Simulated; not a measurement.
# Na2Y2F8, a composed functional: a self-consistent calculation at fixed positions

Program: an electronic-structure code (development build), plane waves with its own PAW datasets. The cell is disordered. It was generated, and needn't be a real material.

## Input

Lengths are in Å, energies in eV and positions fractional. Keys for the starting density, mixing and convergence are left out.

```yaml
crystal:
  lattice:
    - [5.504101, 0.74429, -1.238748]
    - [0.594242, 5.039198, -0.380223]
    - [-0.495152, -0.534293, 6.223531]
  atoms:
    - { symbol: Na, position: [0.47467, 0.57716, 0.050007] }
    - { symbol: Na, position: [0.924886, 0.97867, 0.222432] }
    - { symbol: "Y", position: [0.167281, 0.11456, 0.797605] }
    - { symbol: "Y", position: [0.778664, 0.681311, 0.567972] }
    - { symbol: F, position: [0.911077, 0.396899, 0.100087] }
    - { symbol: F, position: [0.313058, 0.704878, 0.410006] }
    - { symbol: F, position: [0.256868, 0.511349, 0.664286] }
    - { symbol: F, position: [0.188325, 0.458434, 0.246824] }
    - { symbol: F, position: [0.473281, 0.146106, 0.583078] }
    - { symbol: F, position: [0.180072, 0.287031, 0.445882] }
    - { symbol: F, position: [0.372425, 0.972723, 0.329346] }
    - { symbol: F, position: [0.003404, 0.587861, 0.968888] }
kpoints:
  mp_grid: { grid: [4, 4, 3], shift: [0.5, 0.0, 0.0] }
magnetization:
  spin_polarized: false
scf:
  occupations: { method: fermi_dirac, width: 0.0562 }
  lower_state_search: "off"
hamiltonian:
  pseudopotentials: { kind: paw }
  xc: { exchange: r2scan, correlation: pbe }
basis:
  ecutwfc: 500
```

## Result

- Free energy: -17155.5064 eV per cell, -1429.6255 eV per atom (its zero depends on the PAW datasets)
- Energy extrapolated to zero smearing: -17155.4781 eV per cell
- Valence electrons: 96
- k-points at the start of the run: 24
- Spin: not polarised

Electrons near each atom are the smooth valence density's integral over a sphere (radii in Å: Na 1.40, Y 1.40, F 0.96). The spheres may overlap, only waves up to 11 Å⁻¹ are summed, and the values aren't ionic charges.

| Atom | Electrons |
|---|---|
| Na 1 | 8.32 |
| Na 2 | 8.34 |
| Y 3 | 8.66 |
| Y 4 | 8.63 |
| F 5 | 6.82 |
| F 6 | 6.75 |
| F 7 | 6.78 |
| F 8 | 6.78 |
| F 9 | 6.78 |
| F 10 | 6.87 |
| F 11 | 6.79 |
| F 12 | 6.81 |

Long-wave Fourier components of the smooth valence density, as its integral over the cell times exp(-iG·r), in electrons:

| h k l | d, Å | Re | Im |
|---|---|---|---|
| 0 0 1 | 5.942 | -8.45 | -10.4 |
| 1 0 0 | 5.287 | 8.30 | -23.6 |
| 0 1 0 | 4.892 | -12.6 | 0.59 |
| 1 0 -1 | 4.628 | 12.5 | 13.6 |
| 1 1 0 | 4.067 | -12.9 | -0.57 |
| 0 1 -1 | 3.970 | -14.0 | 2.10 |
| 1 1 -1 | 3.932 | 13.5 | 2.13 |
| 0 1 1 | 3.609 | -7.11 | -0.11 |
| 1 0 1 | 3.503 | 9.62 | 6.36 |
| 1 -1 0 | 3.250 | 3.02 | 9.04 |
| 1 -1 -1 | 2.985 | -11.7 | -4.19 |
| 1 1 1 | 2.977 | 7.49 | -11.8 |
| 0 0 2 | 2.971 | 3.22 | -7.36 |
| 1 0 -2 | 2.958 | -22.1 | 6.24 |

This state isn't known to be the ground state.
